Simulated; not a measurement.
# Sn7Ti7Pt7, a composed functional: a self-consistent calculation at fixed positions

Program: an electronic-structure code (development build), plane waves with its own PAW datasets. The cell is a slab in vacuum. It was generated, and needn't be a real material.

## Input

Lengths are in Å, energies in eV and positions fractional. Keys for the starting density, mixing and convergence are left out.

```yaml
crystal:
  lattice:
    - [4.497595, 0.0, 0.0]
    - [1.420598, 7.335232, 0.0]
    - [0.0, 0.0, 29.18154992]
  atoms:
    - { symbol: Sn, position: [0.505992, 0.601561, 0.29127994] }
    - { symbol: Sn, position: [0.836122, 0.068195, 0.34794907] }
    - { symbol: Sn, position: [0.153079, 0.497479, 0.40927314] }
    - { symbol: Sn, position: [0.450887, 0.988299, 0.48012934] }
    - { symbol: Sn, position: [0.739524, 0.403518, 0.55038597] }
    - { symbol: Sn, position: [0.098064, 0.881019, 0.61283877] }
    - { symbol: Sn, position: [0.349398, 0.32037, 0.66791882] }
    - { symbol: Ti, position: [0.20897, 0.337102, 0.30922891] }
    - { symbol: Ti, position: [0.513197, 0.796808, 0.38436432] }
    - { symbol: Ti, position: [0.849339, 0.211084, 0.4621772] }
    - { symbol: Ti, position: [0.118113, 0.69621, 0.51710222] }
    - { symbol: Ti, position: [0.467229, 0.101129, 0.57496258] }
    - { symbol: Ti, position: [0.695813, 0.59496, 0.63839145] }
    - { symbol: Ti, position: [0.052041, 0.026818, 0.70872006] }
    - { symbol: Pt, position: [0.429578, 0.98324, 0.30331236] }
    - { symbol: Pt, position: [0.696746, 0.411927, 0.36333684] }
    - { symbol: Pt, position: [0.031967, 0.863006, 0.42523437] }
    - { symbol: Pt, position: [0.343987, 0.334376, 0.49005142] }
    - { symbol: Pt, position: [0.604088, 0.748593, 0.56560526] }
    - { symbol: Pt, position: [0.971874, 0.211579, 0.62874305] }
    - { symbol: Pt, position: [0.163235, 0.695682, 0.69081143] }
kpoints:
  mp_grid: { grid: [4, 3, 1], shift: [0.0, 0.5, 0.0] }
magnetization:
  spin_polarized: false
scf:
  occupations: { method: fermi_dirac, width: 0.0235 }
  lower_state_search: "off"
hamiltonian:
  pseudopotentials: { kind: paw }
  xc:
    exchange: { pbe: { weight: 1.0, kappa: 1.046, mu: 0.2011 } }
    correlation: lyp
efield:
  axis: 3
  dipole_correction: true
basis:
  ecutwfc: 420
```

## Result

- Free energy: -146935.3194 eV per cell, -6996.9200 eV per atom (its zero depends on the PAW datasets)
- Energy extrapolated to zero smearing: -146935.3060 eV per cell
- Valence electrons: 308
- k-points at the start of the run: 7
- Spin: not polarised

Electrons near each atom are the smooth valence density's integral over a sphere (radii in Å: Sn 1.40, Ti 1.40, Pt 1.40). The spheres may overlap, only waves up to 11 Å⁻¹ are summed, and the values aren't ionic charges.

| Atom | Electrons |
|---|---|
| Sn 1 | 12.34 |
| Sn 2 | 12.50 |
| Sn 3 | 12.39 |
| Sn 4 | 12.50 |
| Sn 5 | 12.50 |
| Sn 6 | 12.57 |
| Sn 7 | 12.52 |
| Ti 8 | 10.74 |
| Ti 9 | 10.86 |
| Ti 10 | 10.94 |
| Ti 11 | 10.68 |
| Ti 12 | 10.82 |
| Ti 13 | 10.85 |
| Ti 14 | 10.66 |
| Pt 15 | 17.03 |
| Pt 16 | 17.20 |
| Pt 17 | 17.16 |
| Pt 18 | 17.26 |
| Pt 19 | 17.31 |
| Pt 20 | 17.37 |
| Pt 21 | 16.96 |

Long-wave Fourier components of the smooth valence density, as the integral over the cell of the density times exp(-iG·r), in electrons:

| h k l | d, Å | Re | Im |
|---|---|---|---|
| 0 0 1 | 29.181 | -212 | -5.95 |
| 0 0 2 | 14.591 | 27.5 | 0.04 |
| 0 0 3 | 9.727 | 69.1 | 9.98 |
| 0 1 0 | 7.335 | 4.61 | -0.80 |
| 0 0 4 | 7.295 | -33.6 | -8.57 |
| 0 1 1 | 7.114 | -7.81 | 4.24 |
| 0 1 -1 | 7.114 | 2.93 | 1.10 |
| 0 1 2 | 6.554 | 3.77 | -3.00 |
| 0 1 -2 | 6.554 | -4.58 | -4.22 |
| 0 1 3 | 5.857 | 1.16 | -1.72 |
| 0 1 -3 | 5.857 | -2.68 | 1.90 |
| 0 0 5 | 5.836 | -29.2 | -3.57 |
| 0 1 4 | 5.173 | -0.46 | -1.45 |
| 0 1 -4 | 5.173 | 6.03 | -0.66 |

This state isn't known to be the ground state.
